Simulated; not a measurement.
# Ba2F2I2, PBE: a self-consistent calculation at fixed positions

Program: an electronic-structure code (development build), plane waves with its own PAW datasets. The cell is a known structure type with other elements put in, then strained and with its atoms displaced. It was generated, and needn't be a real material. It carries a charge of -1 e.

## Input

Lengths are in Å, energies in eV and positions fractional. Keys for the starting density, mixing and convergence are left out.

```yaml
crystal:
  lattice:
    - [4.730925, -0.000174, 0.000183]
    - [-0.000174, 4.733261, 0.000176]
    - [0.0003, 0.000289, 7.779494]
  atoms:
    - { symbol: Ba, position: [0.221332, 0.254834, 0.191042], spin: 0.1667 }
    - { symbol: Ba, position: [0.836009, 0.736454, 0.768396], spin: 0.1667 }
    - { symbol: F, position: [0.759867, 0.2147, 0.015442], spin: 0.1667 }
    - { symbol: F, position: [0.147219, 0.730325, 0.015928], spin: 0.1667 }
    - { symbol: I, position: [0.218692, 0.297616, 0.646986], spin: 0.1667 }
    - { symbol: I, position: [0.857418, 0.726727, 0.359589], spin: 0.1667 }
kpoints:
  mp_grid: { grid: [4, 4, 3], shift: [0.0, 0.0, 0.0] }
magnetization:
  spin_polarized: true
scf:
  occupations: { method: fermi_dirac, width: 0.0487 }
hamiltonian:
  pseudopotentials: { kind: paw }
  xc: pbe
basis:
  ecutwfc: 420
total_charge: -1.0
```

## Result

- Free energy: -28541.0235 eV per cell, -4756.8373 eV per atom (its zero depends on the PAW datasets)
- Energy extrapolated to zero smearing: -28541.0116 eV per cell
- Valence electrons: 69
- k-points at the start of the run: 26
- Spin: collinear, with every site's spin moment under 0.01 μB

Electrons near each atom are the smooth valence density's integral over a sphere (radii in Å: Ba 1.40, F 0.96, I 1.40). The spheres may overlap, only waves up to 11 Å⁻¹ are summed, and the values aren't ionic charges.

| Atom | Electrons |
|---|---|
| Ba 1 | 7.43 |
| Ba 2 | 7.53 |
| F 3 | 6.68 |
| F 4 | 6.71 |
| I 5 | 15.27 |
| I 6 | 15.28 |

Long-wave Fourier components of the smooth valence density, as the integral over the cell of the density times exp(-iG·r), in electrons:

| h k l | d, Å | Re | Im |
|---|---|---|---|
| 0 0 1 | 7.779 | -1.84 | -0.37 |
| 0 1 0 | 4.733 | -6.05 | 0.63 |
| 1 0 0 | 4.731 | 19.7 | -2.15 |
| 0 1 1 | 4.044 | 12.9 | -3.79 |
| 0 1 -1 | 4.043 | -5.14 | 0.01 |
| 1 0 1 | 4.042 | 6.47 | -1.58 |
| 1 0 -1 | 4.042 | -9.87 | 3.81 |
| 0 0 2 | 3.890 | -2.36 | -4.46 |
| 1 -1 0 | 3.346 | 13.9 | -5.67 |
| 1 1 0 | 3.346 | -18.3 | 12.9 |
| 1 -1 1 | 3.074 | -25.7 | 3.08 |
| 1 -1 -1 | 3.074 | -11.5 | -1.72 |
| 1 1 1 | 3.074 | 21.4 | -1.29 |
| 1 1 -1 | 3.074 | 18.1 | 2.94 |

This state isn't known to be the ground state.
